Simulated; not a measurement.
# FeAg3C4, r2SCAN: a self-consistent calculation at fixed positions

Program: an electronic-structure code (development build), plane waves with its own PAW datasets. The cell is a known structure type with other elements put in, at an estimated volume. It was generated, and needn't be a real material.

## Input

Lengths are in Å, energies in eV and positions fractional. Keys for the starting density, mixing and convergence are left out.

```yaml
crystal:
  lattice:
    - [0.0, 4.442594, 0.0]
    - [3.415641, 0.0, 0.0]
    - [1.707821, 2.221297, -6.131861]
  atoms:
    - { symbol: Fe, position: [0.0, 0.5, 0.0] }
    - { symbol: Ag, position: [0.5, 0.0, 0.0] }
    - { symbol: Ag, position: [0.81111, 0.81111, 0.37778] }
    - { symbol: Ag, position: [0.18889, 0.18889, 0.62222] }
    - { symbol: C, position: [0.4598, 0.6252, 0.7496] }
    - { symbol: C, position: [0.7906, 0.6252, 0.7496] }
    - { symbol: C, position: [0.5402, 0.3748, 0.2504] }
    - { symbol: C, position: [0.2094, 0.3748, 0.2504] }
kpoints:
  mp_grid: { grid: [4, 6, 3], shift: [0.0, 0.0, 0.0] }
magnetization:
  spin_polarized: false
scf:
  occupations: { method: fermi_dirac }
  lower_state_search: "off"
hamiltonian:
  pseudopotentials: { kind: paw }
  xc: r2scan
total_charge: -1
basis:
  ecutwfc: 500
```

## Result

- Free energy: -28278.9569 eV per cell, -3534.8696 eV per atom (its zero depends on the PAW datasets)
- Energy extrapolated to zero smearing: -28278.8827 eV per cell
- Valence electrons: 90
- k-points at the start of the run: 38
- Spin: not polarised

Electrons near each atom are the smooth valence density's integral over a sphere (radii in Å: Fe 1.40, Ag 1.40, C 1.06). The spheres may overlap, only waves up to 11 Å⁻¹ are summed, and the values aren't ionic charges.

| Atom | Electrons |
|---|---|
| Fe 1 | 16.03 |
| Ag 2 | 18.38 |
| Ag 3 | 18.27 |
| Ag 4 | 18.27 |
| C 5 | 3.98 |
| C 6 | 3.98 |
| C 7 | 3.98 |
| C 8 | 3.98 |

Long-wave Fourier components of the smooth valence density, as its integral over the cell times exp(-iG·r), in electrons:

| h k l | d, Å | Re | Im |
|---|---|---|---|
| 0 0 1 | 6.132 | 7.15 | 0.00 |
| 1 0 0 | 4.177 | 5.24 | 0.00 |
| 1 0 1 | 4.177 | 5.24 | 0.00 |
| 0 1 0 | 3.290 | 4.28 | 0.00 |
| 0 1 1 | 3.290 | 4.28 | 0.00 |
| 0 0 2 | 3.066 | 15.8 | 0.00 |
| 1 0 2 | 3.008 | -21.0 | 0.00 |
| 1 0 -1 | 3.008 | -21.0 | 0.00 |
| 1 1 1 | 2.708 | 4.99 | 0.00 |
| 1 -1 0 | 2.708 | 4.99 | 0.00 |
| 0 1 2 | 2.621 | -14.3 | 0.00 |
| 0 1 -1 | 2.621 | -14.3 | 0.00 |
| 1 1 2 | 2.477 | -36.4 | 0.00 |
| 1 -1 -1 | 2.477 | -36.4 | 0.00 |

This state isn't known to be the ground state.
